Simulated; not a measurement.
# Ge8Li4Ca4, PBE: a self-consistent calculation at fixed positions

Program: an electronic-structure code (development build), plane waves with its own PAW datasets. The cell is strained, with displaced atoms. It was generated, and needn't be a real material.

## Input

Lengths are in Å, energies in eV and positions fractional. Keys for the starting density, mixing and convergence are left out.

```yaml
crystal:
  lattice:
    - [8.078982, 0.026698, -0.112106]
    - [0.013001, 4.040082, 0.057008]
    - [-0.149613, 0.156229, 10.987528]
  atoms:
    - { symbol: Ge, position: [0.647127, 0.244773, 0.673615] }
    - { symbol: Ge, position: [0.821137, 0.785019, 0.170681] }
    - { symbol: Ge, position: [0.16433, 0.298543, 0.830426] }
    - { symbol: Ge, position: [0.318035, 0.726882, 0.309563] }
    - { symbol: Li, position: [0.97411, 0.250044, 0.615057] }
    - { symbol: Li, position: [0.487739, 0.754032, 0.109416] }
    - { symbol: Li, position: [0.511175, 0.237922, 0.871242] }
    - { symbol: Li, position: [0.01605, 0.690246, 0.386551] }
    - { symbol: Ge, position: [0.236275, 0.263223, 0.428337] }
    - { symbol: Ge, position: [0.29475, 0.763668, 0.941998] }
    - { symbol: Ge, position: [0.735357, 0.235554, 0.058919] }
    - { symbol: Ge, position: [0.771975, 0.780045, 0.57773] }
    - { symbol: Ca, position: [0.117394, 0.20797, 0.143716] }
    - { symbol: Ca, position: [0.373249, 0.731278, 0.64914] }
    - { symbol: Ca, position: [0.631559, 0.246754, 0.354624] }
    - { symbol: Ca, position: [0.859838, 0.745907, 0.859291] }
kpoints:
  mp_grid: { grid: [3, 5, 2], shift: [0.5, 0.0, 0.0] }
magnetization:
  spin_polarized: false
scf:
  occupations: { method: cold, width: 0.0476 }
  lower_state_search: "off"
hamiltonian:
  pseudopotentials: { kind: paw }
  xc: pbe
basis:
  ecutwfc: 420
```

## Result

- Free energy: -42452.8097 eV per cell, -2653.3006 eV per atom (its zero depends on the PAW datasets)
- Energy extrapolated to zero smearing: -42452.8099 eV per cell
- Valence electrons: 164
- k-points at the start of the run: 16
- Spin: not polarised

Electrons near each atom are the smooth valence density's integral over a sphere (radii in Å: Ge 1.40, Li 1.40, Ca 1.40). The spheres may overlap, only waves up to 11 Å⁻¹ are summed, and the values aren't ionic charges.

| Atom | Electrons |
|---|---|
| Ge 1 | 13.03 |
| Ge 2 | 13.07 |
| Ge 3 | 12.89 |
| Ge 4 | 12.99 |
| Li 5 | 2.71 |
| Li 6 | 2.81 |
| Li 7 | 2.81 |
| Li 8 | 2.73 |
| Ge 9 | 12.95 |
| Ge 10 | 12.91 |
| Ge 11 | 13.03 |
| Ge 12 | 12.98 |
| Ca 13 | 8.42 |
| Ca 14 | 8.42 |
| Ca 15 | 8.36 |
| Ca 16 | 8.43 |

Long-wave Fourier components of the smooth valence density, as its integral over the cell times exp(-iG·r), in electrons:

| h k l | d, Å | Re | Im |
|---|---|---|---|
| 0 0 1 | 10.981 | 3.32 | 0.07 |
| 1 0 0 | 8.077 | -2.91 | 0.68 |
| 1 0 -1 | 6.594 | 14.2 | 3.40 |
| 1 0 1 | 6.422 | 7.93 | -2.08 |
| 0 0 2 | 5.490 | -3.34 | -2.07 |
| 1 0 -2 | 4.600 | -45.2 | 1.05 |
| 1 0 2 | 4.483 | 46.5 | 2.40 |
| 0 1 0 | 4.039 | 1.36 | 0.04 |
| 2 0 0 | 4.038 | -57.7 | 1.85 |
| 0 1 1 | 3.826 | 8.63 | -1.39 |
| 2 0 -1 | 3.825 | -8.05 | -0.95 |
| 2 0 1 | 3.757 | 5.16 | 8.71 |
| 0 1 -1 | 3.756 | -3.01 | 5.65 |
| 0 0 3 | 3.660 | 5.36 | 3.00 |

This state isn't known to be the ground state.
